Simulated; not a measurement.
# Cu4As4O14Cl, r2SCAN: a self-consistent calculation at fixed positions

Program: an electronic-structure code (development build), plane waves with its own PAW datasets. The cell is a crystal's, with a point defect. It was generated, and needn't be a real material.

## Input

Lengths are in Å, energies in eV and positions fractional. Keys for the starting density, mixing and convergence are left out.

```yaml
crystal:
  lattice:
    - [3.872579, 4.406756, -0.024667]
    - [3.714628, -4.271302, 0.163968]
    - [3.413924, 0.272302, -9.612643]
  atoms:
    - { symbol: Cu, position: [0.320587, 0.682014, 0.228187] }
    - { symbol: Cu, position: [0.329238, 0.717198, 0.749344] }
    - { symbol: Cu, position: [0.67938, 0.322251, 0.236719] }
    - { symbol: Cu, position: [0.694806, 0.304761, 0.768838] }
    - { symbol: As, position: [0.20413, 0.219242, 0.036422] }
    - { symbol: As, position: [0.249666, 0.208489, 0.530225] }
    - { symbol: As, position: [0.802574, 0.813822, 0.462566] }
    - { symbol: As, position: [0.827049, 0.785018, 0.932699] }
    - { symbol: O, position: [0.982399, 0.992995, 0.001165] }
    - { symbol: O, position: [0.015032, 0.021874, 0.473232] }
    - { symbol: O, position: [0.375471, 0.390196, 0.392879] }
    - { symbol: O, position: [0.398757, 0.402678, 0.870074] }
    - { symbol: O, position: [0.613204, 0.60112, 0.138779] }
    - { symbol: O, position: [0.610019, 0.606838, 0.613759] }
    - { symbol: O, position: [0.392941, 0.028532, 0.179197] }
    - { symbol: O, position: [0.372774, 0.057281, 0.657388] }
    - { symbol: O, position: [0.938554, 0.608109, 0.344437] }
    - { symbol: O, position: [0.946318, 0.61469, 0.832054] }
    - { symbol: O, position: [0.624894, 0.942953, 0.337807] }
    - { symbol: O, position: [0.641079, 0.991127, 0.823995] }
    - { symbol: O, position: [0.088331, 0.349805, 0.164529] }
    - { symbol: O, position: [0.095609, 0.369762, 0.661214] }
    - { symbol: Cl, position: [0.775831, 0.282165, 0.505608] }
kpoints:
  mp_grid: { grid: [3, 4, 2], shift: [0.5, 0.5, 0.0] }
magnetization:
  spin_polarized: false
scf:
  occupations: { method: fermi_dirac }
  lower_state_search: "off"
hamiltonian:
  pseudopotentials: { kind: paw }
  xc: r2scan
total_charge: -1
basis:
  ecutwfc: 500
```

## Result

- Free energy: -54993.3423 eV per cell, -2391.0149 eV per atom (its zero depends on the PAW datasets)
- Energy extrapolated to zero smearing: -54993.1515 eV per cell
- Valence electrons: 228
- k-points at the start of the run: 12
- Spin: not polarised

Electrons near each atom are the smooth valence density's integral over a sphere (radii in Å: Cu 1.40, As 1.40, O 0.95, Cl 1.28). The spheres may overlap, only waves up to 11 Å⁻¹ are summed, and the values aren't ionic charges.

| Atom | Electrons |
|---|---|
| Cu 1 | 18.61 |
| Cu 2 | 18.41 |
| Cu 3 | 18.44 |
| Cu 4 | 18.88 |
| As 5 | 15.16 |
| As 6 | 16.11 |
| As 7 | 15.51 |
| As 8 | 15.33 |
| O 9 | 5.80 |
| O 10 | 5.92 |
| O 11 | 5.95 |
| O 12 | 5.65 |
| O 13 | 5.61 |
| O 14 | 5.65 |
| O 15 | 5.45 |
| O 16 | 5.66 |
| O 17 | 5.53 |
| O 18 | 5.79 |
| O 19 | 5.52 |
| O 20 | 5.62 |
| O 21 | 5.73 |
| O 22 | 5.58 |
| Cl 23 | 6.23 |

Long-wave Fourier components of the smooth valence density, as its integral over the cell times exp(-iG·r), in electrons:

| h k l | d, Å | Re | Im |
|---|---|---|---|
| 0 0 1 | 9.667 | -4.17 | 1.26 |
| 1 0 0 | 5.591 | -16.3 | 3.76 |
| 1 0 1 | 5.543 | -0.14 | -2.06 |
| 0 1 0 | 5.483 | -12.3 | -7.97 |
| 0 1 1 | 5.276 | -4.99 | 8.37 |
| 0 0 2 | 4.833 | -29.2 | 2.43 |
| 0 1 -1 | 4.385 | -1.77 | 0.76 |
| 1 0 -1 | 4.350 | 5.10 | -3.56 |
| 1 -1 0 | 4.334 | 9.65 | -2.00 |
| 1 0 2 | 4.284 | 12.0 | 8.76 |
| 0 1 2 | 4.083 | 14.9 | -4.89 |
| 1 -1 1 | 4.021 | 1.65 | -3.98 |
| 1 -1 -1 | 3.891 | -3.34 | 4.21 |
| 1 1 1 | 3.786 | 3.28 | -0.16 |

This state isn't known to be the ground state.
